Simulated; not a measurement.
# Be4S2H2Al2Sr, PBE: a self-consistent calculation at fixed positions

Program: an electronic-structure code (development build), plane waves with its own PAW datasets. The cell is a stack of two films. It was generated, and needn't be a real material.

## Input

Lengths are in Å, energies in eV and positions fractional. Keys for the starting density, mixing and convergence are left out.

```yaml
crystal:
  lattice:
    - [4.239834, -0.024301, -0.002861]
    - [2.09887, 3.666135, 0.032238]
    - [-0.007609, 0.10339, 11.279551]
  atoms:
    - { symbol: Be, position: [0.686372, 0.950932, 0.061495] }
    - { symbol: Be, position: [0.352701, 0.609106, 0.303973] }
    - { symbol: Be, position: [0.021535, 0.273147, 0.185842] }
    - { symbol: Be, position: [0.693444, 0.952045, 0.425781] }
    - { symbol: S, position: [0.344222, 0.630008, 0.119032] }
    - { symbol: S, position: [0.033858, 0.275543, 0.366439] }
    - { symbol: H, position: [0.796957, 0.020474, 0.693379] }
    - { symbol: H, position: [0.145138, 0.347417, 0.591269] }
    - { symbol: Al, position: [0.785734, 0.03873, 0.861904] }
    - { symbol: Al, position: [0.149022, 0.348521, 0.915774] }
    - { symbol: Sr, position: [0.47345, 0.694716, 0.636101] }
kpoints:
  mp_grid: { grid: [5, 5, 2], shift: [0.5, 0.0, 0.0] }
magnetization:
  spin_polarized: false
scf:
  occupations: { method: fermi_dirac }
  lower_state_search: "off"
hamiltonian:
  pseudopotentials: { kind: paw }
  xc: pbe
basis:
  ecutwfc: 420
```

## Result

- Free energy: -6822.8666 eV per cell, -620.2606 eV per atom (its zero depends on the PAW datasets)
- Energy extrapolated to zero smearing: -6822.8049 eV per cell
- Valence electrons: 38
- k-points at the start of the run: 26
- Spin: not polarised

Electrons near each atom are the smooth valence density's integral over a sphere (radii in Å: Be 1.31, S 1.32, H 0.66, Al 1.40, Sr 1.40). The spheres may overlap, only waves up to 11 Å⁻¹ are summed, and the values aren't ionic charges.

| Atom | Electrons |
|---|---|
| Be 1 | 1.58 |
| Be 2 | 1.71 |
| Be 3 | 1.76 |
| Be 4 | 1.40 |
| S 5 | 5.32 |
| S 6 | 5.31 |
| H 7 | 0.63 |
| H 8 | 0.62 |
| Al 9 | 2.25 |
| Al 10 | 2.10 |
| Sr 11 | 8.04 |

Long-wave Fourier components of the smooth valence density, as its integral over the cell times exp(-iG·r), in electrons:

| h k l | d, Å | Re | Im |
|---|---|---|---|
| 0 0 1 | 11.278 | -2.68 | -1.00 |
| 0 0 2 | 5.639 | -1.02 | -5.50 |
| 0 0 3 | 3.759 | 5.67 | -0.15 |
| 1 0 0 | 3.691 | -2.91 | -3.53 |
| 0 1 0 | 3.678 | -3.34 | 2.75 |
| 1 1 0 | 3.655 | 3.37 | -5.35 |
| 1 0 -1 | 3.519 | 2.89 | 3.84 |
| 0 1 1 | 3.515 | -3.28 | 1.39 |
| 1 0 1 | 3.498 | -1.85 | -4.73 |
| 1 1 1 | 3.485 | 1.59 | 5.72 |
| 0 1 -1 | 3.478 | 4.08 | -1.40 |
| 1 1 -1 | 3.469 | 0.84 | 5.05 |
| 0 1 2 | 3.107 | 8.73 | 2.86 |
| 1 0 -2 | 3.103 | 2.63 | -8.06 |

This state isn't known to be the ground state.
